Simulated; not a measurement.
# K2PbSe2O8, a composed functional: a self-consistent calculation at fixed positions

Program: an electronic-structure code (development build), plane waves with its own PAW datasets. The cell is a known structure type with other elements put in, then strained and with its atoms displaced. It was generated, and needn't be a real material.

## Input

Lengths are in Å, energies in eV and positions fractional. Keys for the starting density, mixing and convergence are left out.

```yaml
crystal:
  lattice:
    - [2.719543, 4.991152, -0.019019]
    - [-2.873379, 5.079969, 0.123283]
    - [-0.128758, -3.280877, 6.98914]
  atoms:
    - { symbol: K, position: [0.804175, 0.80326, 0.394072] }
    - { symbol: K, position: [0.212466, 0.204497, 0.603835] }
    - { symbol: Pb, position: [0.006289, 0.994878, 0.000998] }
    - { symbol: Se, position: [0.403541, 0.401186, 0.207756] }
    - { symbol: Se, position: [0.598455, 0.600413, 0.789758] }
    - { symbol: O, position: [0.335567, 0.331024, 0.999509] }
    - { symbol: O, position: [0.658791, 0.672721, 0.99527] }
    - { symbol: O, position: [0.725363, 0.264064, 0.282439] }
    - { symbol: O, position: [0.28331, 0.721863, 0.280694] }
    - { symbol: O, position: [0.276777, 0.276748, 0.277987] }
    - { symbol: O, position: [0.724975, 0.722637, 0.721209] }
    - { symbol: O, position: [0.713366, 0.28182, 0.713513] }
    - { symbol: O, position: [0.287379, 0.717092, 0.728888] }
kpoints:
  mp_grid: { grid: [4, 4, 3], shift: [0.5, 0.0, 0.5] }
magnetization:
  spin_polarized: false
scf:
  occupations: { method: gaussian, width: 0.0778 }
  lower_state_search: "off"
hamiltonian:
  pseudopotentials: { kind: paw }
  xc:
    exchange: { pbe: { weight: 1.0, kappa: 1.264, mu: 0.2199 } }
    correlation: lda
basis:
  ecutwfc: 420
```

## Result

- Free energy: -30764.9453 eV per cell, -2366.5343 eV per atom (its zero depends on the PAW datasets)
- Energy extrapolated to zero smearing: -30764.9453 eV per cell
- Valence electrons: 112
- k-points at the start of the run: 24
- Spin: not polarised

Electrons near each atom are the smooth valence density's integral over a sphere (radii in Å: K 1.40, Pb 1.40, Se 1.40, O 0.95). The spheres may overlap, only waves up to 11 Å⁻¹ are summed, and the values aren't ionic charges.

| Atom | Electrons |
|---|---|
| K 1 | 7.85 |
| K 2 | 7.85 |
| Pb 3 | 11.70 |
| Se 4 | 20.54 |
| Se 5 | 21.10 |
| O 6 | 6.16 |
| O 7 | 6.22 |
| O 8 | 6.07 |
| O 9 | 5.94 |
| O 10 | 5.97 |
| O 11 | 6.00 |
| O 12 | 5.95 |
| O 13 | 6.20 |

Long-wave Fourier components of the smooth valence density, as its integral over the cell times exp(-iG·r), in electrons:

| h k l | d, Å | Re | Im |
|---|---|---|---|
| 0 0 1 | 7.016 | 12.1 | 0.12 |
| 0 1 0 | 4.877 | -17.4 | 0.31 |
| 1 1 -1 | 4.873 | -18.7 | -0.02 |
| 1 0 0 | 4.666 | -19.0 | -0.47 |
| 1 1 0 | 4.576 | 13.5 | 0.88 |
| 1 0 -1 | 4.442 | 13.9 | 0.05 |
| 0 1 -1 | 4.386 | 14.7 | 2.06 |
| 0 1 1 | 3.707 | -19.2 | -0.10 |
| 1 1 -2 | 3.601 | -18.4 | -0.29 |
| 0 0 2 | 3.508 | -26.3 | 0.22 |
| 1 0 1 | 3.496 | -18.6 | -1.76 |
| 1 1 1 | 3.261 | 37.4 | -1.05 |
| 1 0 -2 | 3.226 | 36.7 | -1.08 |
| 0 1 -2 | 3.123 | 37.2 | -0.77 |

This state isn't known to be the ground state.
